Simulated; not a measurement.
# Sr2F2Cl2, a composed functional: a self-consistent calculation at fixed positions

Program: an electronic-structure code (development build), plane waves with its own PAW datasets. The cell matches entry 9013892 of the Crystallography Open Database, at 1.038 times its volume per atom.

## Input

Lengths are in Å, energies in eV and positions fractional. Keys for the starting density, mixing and convergence are left out.

```yaml
crystal:
  lattice:
    - [4.17706, 0.0, 0.0]
    - [0.0, 4.17706, 0.0]
    - [0.0, 0.0, 7.044176]
  atoms:
    - { symbol: Sr, position: [0.25, 0.25, 0.2015] }
    - { symbol: Sr, position: [0.75, 0.75, 0.7985] }
    - { symbol: F, position: [0.75, 0.25, 0.0] }
    - { symbol: F, position: [0.25, 0.75, 0.0] }
    - { symbol: Cl, position: [0.25, 0.25, 0.6429] }
    - { symbol: Cl, position: [0.75, 0.75, 0.3571] }
kpoints:
  mp_grid: { grid: [4, 4, 3], shift: [0.5, 0.5, 0.0] }
magnetization:
  spin_polarized: false
scf:
  occupations: { method: fermi_dirac }
  lower_state_search: "off"
hamiltonian:
  pseudopotentials: { kind: paw }
  xc: { exchange: { b88: 0.54, rpw86: 0.46 }, correlation: vwn5 }
basis:
  ecutwfc: 420
```

## Result

- Free energy: -11096.3915 eV per cell, -1849.3986 eV per atom (its zero depends on the PAW datasets)
- Energy extrapolated to zero smearing: -11096.3915 eV per cell
- Valence electrons: 48
- k-points at the start of the run: 6
- Spin: not polarised

Electrons near each atom are the smooth valence density's integral over a sphere (radii in Å: Sr 1.40, F 0.96, Cl 1.28). The spheres may overlap, only waves up to 11 Å⁻¹ are summed, and the values aren't ionic charges.

| Atom | Electrons |
|---|---|
| Sr 1 | 7.99 |
| Sr 2 | 7.99 |
| F 3 | 6.75 |
| F 4 | 6.75 |
| Cl 5 | 6.29 |
| Cl 6 | 6.29 |

Long-wave Fourier components of the smooth valence density, as its integral over the cell times exp(-iG·r), in electrons:

| h k l | d, Å | Re | Im |
|---|---|---|---|
| 0 0 1 | 7.044 | 10.7 | 0.00 |
| 0 1 1 | 3.593 | -3.69 | 0.00 |
| 0 1 -1 | 3.593 | 3.69 | 0.00 |
| 1 0 1 | 3.593 | -3.69 | 0.00 |
| 1 0 -1 | 3.593 | 3.69 | 0.00 |
| 0 0 2 | 3.522 | 1.04 | 0.00 |
| 1 1 0 | 2.954 | -5.15 | 0.00 |
| 1 -1 0 | 2.954 | 5.15 | 0.00 |
| 1 1 1 | 2.724 | 11.9 | 0.00 |
| 1 1 -1 | 2.724 | 11.9 | 0.00 |
| 1 -1 1 | 2.724 | -11.9 | 0.00 |
| 1 -1 -1 | 2.724 | -11.9 | 0.00 |
| 0 1 2 | 2.693 | -10.5 | 0.00 |
| 0 1 -2 | 2.693 | 10.5 | 0.00 |

This state isn't known to be the ground state.
